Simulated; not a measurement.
# SbMg2Cu2, PBE: a self-consistent calculation at fixed positions

Program: an electronic-structure code (development build), plane waves with its own PAW datasets. The cell is a crystal's, with a point defect. It was generated, and needn't be a real material.

## Input

Lengths are in Å, energies in eV and positions fractional. Keys for the starting density, mixing and convergence are left out.

```yaml
crystal:
  lattice:
    - [-6.248145, 3.091271, 3.126402]
    - [3.122572, -0.005865, 3.129265]
    - [3.134866, 3.131017, -0.018159]
  atoms:
    - { symbol: Sb, position: [0.51039, 0.437579, 0.48522] }
    - { symbol: Mg, position: [0.297794, 0.808615, 0.723098] }
    - { symbol: Mg, position: [0.74166, 0.307592, 0.191303] }
    - { symbol: Cu, position: [0.125633, 0.411771, 0.341878] }
    - { symbol: Cu, position: [0.657772, 0.860802, 0.833923] }
kpoints:
  mp_grid: { grid: [3, 5, 5], shift: [0.5, 0.5, 0.0] }
magnetization:
  spin_polarized: false
scf:
  occupations: { method: fermi_dirac }
  lower_state_search: "off"
hamiltonian:
  pseudopotentials: { kind: paw }
  xc: pbe
basis:
  ecutwfc: 420
```

## Result

- Free energy: -23580.7268 eV per cell, -4716.1454 eV per atom (its zero depends on the PAW datasets)
- Energy extrapolated to zero smearing: -23580.6989 eV per cell
- Valence electrons: 73
- k-points at the start of the run: 38
- Spin: not polarised

Electrons near each atom are the smooth valence density's integral over a sphere (radii in Å: Sb 1.40, Mg 1.40, Cu 1.40). The spheres may overlap, only waves up to 11 Å⁻¹ are summed, and the values aren't ionic charges.

| Atom | Electrons |
|---|---|
| Sb 1 | 13.22 |
| Mg 2 | 8.93 |
| Mg 3 | 9.00 |
| Cu 4 | 18.21 |
| Cu 5 | 18.56 |

Long-wave Fourier components of the smooth valence density, as its integral over the cell times exp(-iG·r), in electrons:

| h k l | d, Å | Re | Im |
|---|---|---|---|
| 1 0 0 | 7.193 | -13.7 | 3.58 |
| 0 0 1 | 3.783 | -9.64 | -0.12 |
| 0 1 0 | 3.782 | -13.0 | -0.18 |
| 1 -1 -1 | 3.771 | -3.30 | -2.35 |
| 1 0 -1 | 3.632 | 6.43 | 33.6 |
| 1 -1 0 | 3.613 | -4.32 | 22.1 |
| 0 1 1 | 3.604 | -11.0 | 36.6 |
| 2 0 0 | 3.596 | -10.0 | -27.8 |
| 1 1 0 | 3.133 | -8.00 | 1.46 |
| 2 -1 -1 | 3.126 | -4.32 | 2.58 |
| 1 0 1 | 3.122 | -6.47 | -1.53 |
| 2 0 -1 | 2.882 | -7.46 | 6.10 |
| 2 -1 0 | 2.863 | -8.66 | 12.8 |
| 1 1 1 | 2.859 | -2.16 | -6.05 |

This state isn't known to be the ground state.
